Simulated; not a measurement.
# O5Bi2Ag2, a composed functional: a self-consistent calculation at fixed positions

Program: an electronic-structure code (development build), plane waves with its own PAW datasets. The cell is a crystal's, with a point defect. It was generated, and needn't be a real material.

## Input

Lengths are in Å, energies in eV and positions fractional. Keys for the starting density, mixing and convergence are left out.

```yaml
crystal:
  lattice:
    - [5.781502, -0.017335, 0.028705]
    - [-2.905764, 4.79342, -0.017775]
    - [0.037348, -3.193595, 5.555381]
  atoms:
    - { symbol: O, position: [0.576433, 0.503279, 0.802849] }
    - { symbol: O, position: [0.299234, 0.825668, 0.773832] }
    - { symbol: O, position: [0.942963, 0.274607, 0.79481] }
    - { symbol: O, position: [0.458409, 0.525509, 0.214925] }
    - { symbol: O, position: [0.725436, 0.178951, 0.214835] }
    - { symbol: Bi, position: [0.342735, 0.681624, 0.025432] }
    - { symbol: Bi, position: [0.652839, 0.311473, 0.985403] }
    - { symbol: Ag, position: [0.121512, 0.276958, 0.390861] }
    - { symbol: Ag, position: [0.87947, 0.748039, 0.608052] }
kpoints:
  mp_grid: { grid: [4, 4, 3], shift: [0.0, 0.0, 0.0] }
magnetization:
  spin_polarized: false
scf:
  occupations: { method: fermi_dirac }
  lower_state_search: "off"
hamiltonian:
  pseudopotentials: { kind: paw }
  xc: { exchange: r2scan, correlation: pbe }
total_charge: 2
basis:
  ecutwfc: 500
```

## Result

- Free energy: -42876.5336 eV per cell, -4764.0593 eV per atom (its zero depends on the PAW datasets)
- Energy extrapolated to zero smearing: -42876.4793 eV per cell
- Valence electrons: 96
- k-points at the start of the run: 26
- Spin: not polarised

Electrons near each atom are the smooth valence density's integral over a sphere (radii in Å: O 0.95, Bi 1.40, Ag 1.40). The spheres may overlap, only waves up to 11 Å⁻¹ are summed, and the values aren't ionic charges.

| Atom | Electrons |
|---|---|
| O 1 | 5.58 |
| O 2 | 5.58 |
| O 3 | 5.58 |
| O 4 | 5.60 |
| O 5 | 5.60 |
| Bi 6 | 12.77 |
| Bi 7 | 12.89 |
| Ag 8 | 17.65 |
| Ag 9 | 17.61 |

Long-wave Fourier components of the smooth valence density, as its integral over the cell times exp(-iG·r), in electrons:

| h k l | d, Å | Re | Im |
|---|---|---|---|
| 0 0 1 | 5.553 | 4.26 | 4.52 |
| 1 -1 0 | 4.743 | 4.53 | 6.80 |
| 1 0 0 | 4.742 | 3.13 | 3.01 |
| 0 1 -1 | 4.600 | 12.3 | -3.46 |
| 1 -1 1 | 4.280 | -5.99 | -1.36 |
| 1 0 -1 | 4.231 | -19.4 | -3.56 |
| 0 1 0 | 4.146 | -17.2 | -4.27 |
| 1 0 1 | 3.195 | -34.4 | 5.46 |
| 1 -1 -1 | 3.176 | -38.0 | 1.61 |
| 0 1 -2 | 3.143 | -30.8 | 5.80 |
| 2 -1 0 | 2.891 | 30.1 | 5.47 |
| 1 -2 1 | 2.800 | 26.0 | -1.05 |
| 1 1 -1 | 2.786 | 30.2 | -2.51 |
| 1 -1 2 | 2.778 | -16.1 | -4.46 |

This state isn't known to be the ground state.
